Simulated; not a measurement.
# GeI2, r2SCAN: a self-consistent calculation at fixed positions

Program: an electronic-structure code (development build), plane waves with its own PAW datasets. The cell matches entry 1010319 of the Crystallography Open Database, at 1.000 times its volume per atom.

## Input

Lengths are in Å, energies in eV and positions fractional. Keys for the starting density, mixing and convergence are left out.

```yaml
crystal:
  lattice:
    - [2.064825, 3.576376, 0.0]
    - [-2.064825, 3.576376, 0.0]
    - [0.0, 0.0, 6.689432]
  atoms:
    - { symbol: Ge, position: [0.0, 0.0, 0.0] }
    - { symbol: I, position: [0.3333, 0.3334, 0.25] }
    - { symbol: I, position: [0.3334, 0.3333, 0.75] }
kpoints:
  mp_grid: { grid: [5, 5, 3], shift: [0.0, 0.0, 0.0] }
magnetization:
  spin_polarized: false
scf:
  occupations: { method: fermi_dirac }
  lower_state_search: "off"
hamiltonian:
  pseudopotentials: { kind: paw }
  xc: r2scan
basis:
  ecutwfc: 500
```

## Result

- Free energy: -19358.6208 eV per cell, -6452.8736 eV per atom (its zero depends on the PAW datasets)
- Energy extrapolated to zero smearing: -19358.6204 eV per cell
- Valence electrons: 48
- k-points at the start of the run: 24
- Spin: not polarised

Electrons near each atom are the smooth valence density's integral over a sphere (radii in Å: Ge 1.40, I 1.40). The spheres may overlap, only waves up to 11 Å⁻¹ are summed, and the values aren't ionic charges.

| Atom | Electrons |
|---|---|
| Ge 1 | 12.59 |
| I 2 | 15.13 |
| I 3 | 15.13 |

Long-wave Fourier components of the smooth valence density, as the integral over the cell of the density times exp(-iG·r), in electrons:

| h k l | d, Å | Re | Im |
|---|---|---|---|
| 0 0 1 | 6.689 | 12.6 | 0.00 |
| 0 1 0 | 3.576 | -1.11 | -20.1 |
| 1 0 0 | 3.576 | -1.11 | -20.1 |
| 1 1 0 | 3.576 | -1.11 | 20.1 |
| 0 0 2 | 3.345 | -12.0 | 0.00 |
| 0 1 1 | 3.154 | 9.85 | -0.05 |
| 0 1 -1 | 3.154 | 9.85 | -0.07 |
| 1 0 1 | 3.154 | 9.85 | -0.07 |
| 1 0 -1 | 3.154 | 9.85 | -0.05 |
| 1 1 1 | 3.154 | 9.85 | 0.06 |
| 1 1 -1 | 3.154 | 9.85 | 0.06 |
| 0 1 2 | 2.443 | 16.7 | 14.3 |
| 0 1 -2 | 2.443 | 16.7 | 14.3 |
| 1 0 2 | 2.443 | 16.7 | 14.3 |

This state isn't known to be the ground state.
